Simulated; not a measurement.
# O3VCa, CAM-B3LYP: a self-consistent calculation at fixed positions

Program: an electronic-structure code (development build), plane waves with its own PAW datasets. The cell is a known structure type with other elements put in, at an estimated volume. It was generated, and needn't be a real material.

## Input

Lengths are in Å, energies in eV and positions fractional. Keys for the starting density, mixing and convergence are left out.

```yaml
crystal:
  lattice:
    - [3.902849, 0.0, 0.0]
    - [0.0, 3.902849, 0.0]
    - [0.0, 0.0, 3.902849]
  atoms:
    - { symbol: O, position: [0.5, 0.5, 0.0], spin: 0.0 }
    - { symbol: O, position: [0.0, 0.5, 0.5], spin: 0.0 }
    - { symbol: O, position: [0.5, 0.0, 0.5], spin: 0.0 }
    - { symbol: V, position: [0.5, 0.5, 0.5], spin: 2.0 }
    - { symbol: Ca, position: [0.0, 0.0, 0.0], spin: 0.0 }
kpoints:
  mp_grid: { grid: [5, 5, 5], shift: [0, 0, 0] }
magnetization:
  spin_polarized: true
scf:
  occupations: { method: fermi_dirac }
hamiltonian:
  pseudopotentials: { kind: paw }
  xc: cam_b3lyp
basis:
  ecutwfc: 420
```

## Result

- Free energy: -6454.6099 eV per cell, -1290.9220 eV per atom (its zero depends on the PAW datasets)
- Energy extrapolated to zero smearing: -6454.6099 eV per cell
- Valence electrons: 41
- k-points at the start of the run: 10
- Spin: collinear
- Total spin moment of the cell: about 1.0 μB

Electrons near each atom are the smooth valence density's integral over a sphere (radii in Å: O 0.95, V 1.40, Ca 1.40). The spheres may overlap, only waves up to 11 Å⁻¹ are summed, and the values aren't ionic charges. The spin moments are the program's own, from other spheres that don't overlap.

| Atom | Electrons | Spin moment, μB |
|---|---|---|
| O 1 | 5.75 | 0.01 |
| O 2 | 5.75 | 0.01 |
| O 3 | 5.75 | 0.01 |
| V 4 | 13.03 | 0.81 |
| Ca 5 | 8.26 | 0.00 |

Long-wave Fourier components of the smooth valence density, as its integral over the cell times exp(-iG·r), in electrons:

| h k l | d, Å | Re | Im |
|---|---|---|---|
| 0 0 1 | 3.903 | -7.93 | 0.00 |
| 0 1 0 | 3.903 | -7.93 | 0.00 |
| 1 0 0 | 3.903 | -7.93 | 0.00 |
| 0 1 1 | 2.760 | 8.39 | 0.00 |
| 0 1 -1 | 2.760 | 8.50 | 0.00 |
| 1 0 1 | 2.760 | 8.39 | 0.00 |
| 1 0 -1 | 2.760 | 8.50 | 0.00 |
| 1 1 0 | 2.760 | 8.39 | 0.00 |
| 1 -1 0 | 2.760 | 8.50 | 0.00 |
| 1 1 1 | 2.253 | 8.56 | 0.00 |
| 1 1 -1 | 2.253 | 8.45 | 0.00 |
| 1 -1 1 | 2.253 | 8.45 | 0.00 |
| 1 -1 -1 | 2.253 | 8.45 | 0.00 |
| 0 0 2 | 1.951 | 17.7 | 0.00 |

This state isn't known to be the ground state. A hybrid can settle in a wrong state on a partly filled d or f shell, so these values are doubtful.
